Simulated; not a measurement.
# NaWSe2, HSE06: a self-consistent calculation at fixed positions

Program: an electronic-structure code (development build), plane waves with its own PAW datasets. The cell is a known structure type with other elements put in, at an estimated volume. It was generated, and needn't be a real material.

## Input

Lengths are in Å, energies in eV and positions fractional. Keys for the starting density, mixing and convergence are left out.

```yaml
crystal:
  lattice:
    - [1.871678, 3.241834, 0.0]
    - [-1.871678, 3.241834, 0.0]
    - [0.0, -2.161223, 6.818808]
  atoms:
    - { symbol: Na, position: [0.5, 0.5, 0.5], spin: 0.0 }
    - { symbol: W, position: [0.0, 0.0, 0.0], spin: 1.0 }
    - { symbol: Se, position: [0.2656, 0.2656, 0.7968], spin: 0.0 }
    - { symbol: Se, position: [0.7344, 0.7344, 0.2032], spin: 0.0 }
kpoints:
  mp_grid: { grid: [6, 6, 3], shift: [0, 0, 0] }
magnetization:
  spin_polarized: true
scf:
  occupations: { method: fermi_dirac, width: 0.1477 }
hamiltonian:
  pseudopotentials: { kind: paw }
  xc: hse06
basis:
  ecutwfc: 420
```

## Result

- Free energy: -22815.0236 eV per cell, -5703.7559 eV per atom (its zero depends on the PAW datasets)
- Energy extrapolated to zero smearing: -22815.0106 eV per cell
- Valence electrons: 55
- k-points at the start of the run: 34
- Spin: collinear
- Total spin moment of the cell: about 3.0 μB

Electrons near each atom are the smooth valence density's integral over a sphere (radii in Å: Na 1.40, W 1.40, Se 1.40). The spheres may overlap, only waves up to 11 Å⁻¹ are summed, and the values aren't ionic charges. The spin moments are the program's own, from other spheres that don't overlap.

| Atom | Electrons | Spin moment, μB |
|---|---|---|
| Na 1 | 8.30 | 0.01 |
| W 2 | 12.45 | 1.91 |
| Se 3 | 15.32 | 0.03 |
| Se 4 | 15.32 | 0.03 |

Long-wave Fourier components of the smooth valence density, as its integral over the cell times exp(-iG·r), in electrons:

| h k l | d, Å | Re | Im |
|---|---|---|---|
| 0 0 1 | 6.819 | 12.4 | 0.00 |
| 0 0 2 | 3.409 | -4.33 | 0.00 |
| 1 0 0 | 3.202 | -1.17 | 0.00 |
| 1 1 -1 | 3.202 | -1.17 | 0.00 |
| 0 1 0 | 3.202 | -1.17 | 0.00 |
| 1 0 -1 | 3.090 | -7.58 | 0.00 |
| 1 1 0 | 3.090 | -7.58 | 0.00 |
| 0 1 -1 | 3.090 | -7.58 | 0.00 |
| 0 1 1 | 2.738 | 31.9 | 0.00 |
| 1 0 1 | 2.738 | 31.9 | 0.00 |
| 1 1 -2 | 2.738 | 31.9 | 0.00 |
| 1 0 -2 | 2.541 | -9.32 | 0.00 |
| 1 1 1 | 2.541 | -9.32 | 0.00 |
| 0 1 -2 | 2.541 | -9.32 | 0.00 |

This state isn't known to be the ground state.
